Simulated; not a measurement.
# Al2Rh2Mg, r2SCAN with spin-orbit coupling: a self-consistent calculation at fixed positions

Program: an electronic-structure code (development build), plane waves with its own PAW datasets. The cell is a known structure type with other elements put in, at an estimated volume. It was generated, and needn't be a real material.

## Input

Lengths are in Å, energies in eV and positions fractional. Keys for the starting density, mixing and convergence are left out.

```yaml
crystal:
  lattice:
    - [3.612842, 0.0, 0.0]
    - [-1.806421, 3.128815, 0.0]
    - [0.0, 0.0, 6.223246]
  atoms:
    - { symbol: Al, position: [0.33333, 0.66667, 0.3773] }
    - { symbol: Al, position: [0.66667, 0.33333, 0.6227] }
    - { symbol: Rh, position: [0.33333, 0.66667, 0.7346], spin: 1, spin_axis: [0.0, 0.0, 1.0] }
    - { symbol: Rh, position: [0.66667, 0.33333, 0.2654], spin: 1, spin_axis: [0.0, 0.0, 1.0] }
    - { symbol: Mg, position: [0.0, 0.0, 0.0] }
kpoints:
  mp_grid: { grid: [6, 6, 3], shift: [0.0, 0.0, 0.0] }
magnetization:
  noncollinear: true
  spin_orbit: true
scf:
  occupations: { method: fermi_dirac, width: 0.0811 }
hamiltonian:
  pseudopotentials: { kind: paw_fr }
  xc: r2scan
basis:
  ecutwfc: 500
```

## Result

- Free energy: -15823.3411 eV per cell, -3164.6682 eV per atom (its zero depends on the PAW datasets)
- Energy extrapolated to zero smearing: -15823.3132 eV per cell
- Valence electrons: 50
- k-points at the start of the run: 17
- Spin: spinor wavefunctions, with every site's spin moment under 0.01 μB

Electrons near each atom are the smooth valence density's integral over a sphere (radii in Å: Al 1.40, Rh 1.40, Mg 1.40). The spheres may overlap, only waves up to 11 Å⁻¹ are summed, and the values aren't ionic charges.

| Atom | Electrons |
|---|---|
| Al 1 | 3.61 |
| Al 2 | 3.61 |
| Rh 3 | 17.01 |
| Rh 4 | 17.01 |
| Mg 5 | 9.21 |

Long-wave Fourier components of the smooth valence density, as its integral over the cell times exp(-iG·r), in electrons:

| h k l | d, Å | Re | Im |
|---|---|---|---|
| 0 0 1 | 6.223 | 2.95 | 0.00 |
| 1 0 0 | 3.129 | -4.60 | 0.00 |
| 0 1 0 | 3.129 | -4.60 | 0.00 |
| 1 -1 0 | 3.129 | -4.60 | 0.00 |
| 0 0 2 | 3.112 | -14.6 | 0.00 |
| 1 0 1 | 2.795 | 25.1 | 0.00 |
| 1 0 -1 | 2.795 | -8.83 | 0.00 |
| 0 1 1 | 2.795 | -8.83 | 0.00 |
| 0 1 -1 | 2.795 | 25.1 | 0.00 |
| 1 -1 1 | 2.795 | -8.83 | 0.00 |
| 1 -1 -1 | 2.795 | 25.1 | 0.00 |
| 0 1 2 | 2.206 | 16.4 | 0.00 |
| 0 1 -2 | 2.206 | 10.8 | 0.00 |
| 1 0 2 | 2.206 | 10.8 | 0.00 |

This state isn't known to be the ground state.
